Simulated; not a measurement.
# Sr6Si4Co4, r2SCAN: a self-consistent calculation at fixed positions

Program: an electronic-structure code (development build), plane waves with its own PAW datasets. The cell is a known structure type with other elements put in, at an estimated volume. It was generated, and needn't be a real material.

## Input

Lengths are in Å, energies in eV and positions fractional. Keys for the starting density, mixing and convergence are left out.

```yaml
crystal:
  lattice:
    - [8.992174, 0.0, 0.0]
    - [0.0, 3.865878, 0.0]
    - [-3.663455, 0.0, 8.879413]
  atoms:
    - { symbol: Sr, position: [0.3165, 0.25, 0.9442] }
    - { symbol: Sr, position: [0.6835, 0.75, 0.0558] }
    - { symbol: Sr, position: [0.5202, 0.25, 0.6701] }
    - { symbol: Sr, position: [0.4798, 0.75, 0.3299] }
    - { symbol: Sr, position: [0.1175, 0.25, 0.3522] }
    - { symbol: Sr, position: [0.8825, 0.75, 0.6478] }
    - { symbol: Si, position: [0.758, 0.25, 0.3485] }
    - { symbol: Si, position: [0.242, 0.75, 0.6515] }
    - { symbol: Si, position: [0.9155, 0.25, 0.9441] }
    - { symbol: Si, position: [0.0845, 0.75, 0.0559] }
    - { symbol: Co, position: [0.6804, 0.25, 0.5108] }
    - { symbol: Co, position: [0.3196, 0.75, 0.4892] }
    - { symbol: Co, position: [0.5733, 0.25, 0.1784] }
    - { symbol: Co, position: [0.4267, 0.75, 0.8216] }
kpoints:
  mp_grid: { grid: [2, 5, 2], shift: [0.5, 0.5, 0.5] }
magnetization:
  spin_polarized: false
scf:
  occupations: { method: fermi_dirac }
  lower_state_search: "off"
hamiltonian:
  pseudopotentials: { kind: paw }
  xc: r2scan
basis:
  ecutwfc: 500
```

## Result

- Free energy: -44403.3238 eV per cell, -3171.6660 eV per atom (its zero depends on the PAW datasets)
- Energy extrapolated to zero smearing: -44403.2048 eV per cell
- Valence electrons: 144
- k-points at the start of the run: 6
- Spin: not polarised

Electrons near each atom are the smooth valence density's integral over a sphere (radii in Å: Sr 1.40, Si 1.40, Co 1.39). The spheres may overlap, only waves up to 11 Å⁻¹ are summed, and the values aren't ionic charges.

| Atom | Electrons |
|---|---|
| Sr 1 | 8.30 |
| Sr 2 | 8.30 |
| Sr 3 | 8.37 |
| Sr 4 | 8.37 |
| Sr 5 | 8.21 |
| Sr 6 | 8.21 |
| Si 7 | 4.80 |
| Si 8 | 4.80 |
| Si 9 | 3.22 |
| Si 10 | 3.22 |
| Co 11 | 17.22 |
| Co 12 | 17.22 |
| Co 13 | 17.33 |
| Co 14 | 17.33 |

Long-wave Fourier components of the smooth valence density, as its integral over the cell times exp(-iG·r), in electrons:

| h k l | d, Å | Re | Im |
|---|---|---|---|
| 0 0 1 | 8.879 | -18.5 | 0.00 |
| 1 0 0 | 8.312 | -48.5 | 0.00 |
| 1 0 -1 | 7.710 | -9.18 | 0.00 |
| 1 0 1 | 5.165 | 9.18 | 0.00 |
| 1 0 -2 | 4.739 | -19.0 | 0.00 |
| 2 0 -1 | 4.476 | 48.3 | 0.00 |
| 0 0 2 | 4.440 | 12.2 | 0.00 |
| 2 0 0 | 4.156 | 1.64 | 0.00 |
| 2 0 -2 | 3.855 | -19.0 | 0.00 |
| 0 1 1 | 3.545 | -19.7 | 0.00 |
| 0 1 -1 | 3.545 | 19.7 | 0.00 |
| 1 1 0 | 3.505 | 26.0 | 0.00 |
| 1 -1 0 | 3.505 | -26.0 | 0.00 |
| 1 1 -1 | 3.456 | -29.8 | 0.00 |

This state isn't known to be the ground state.
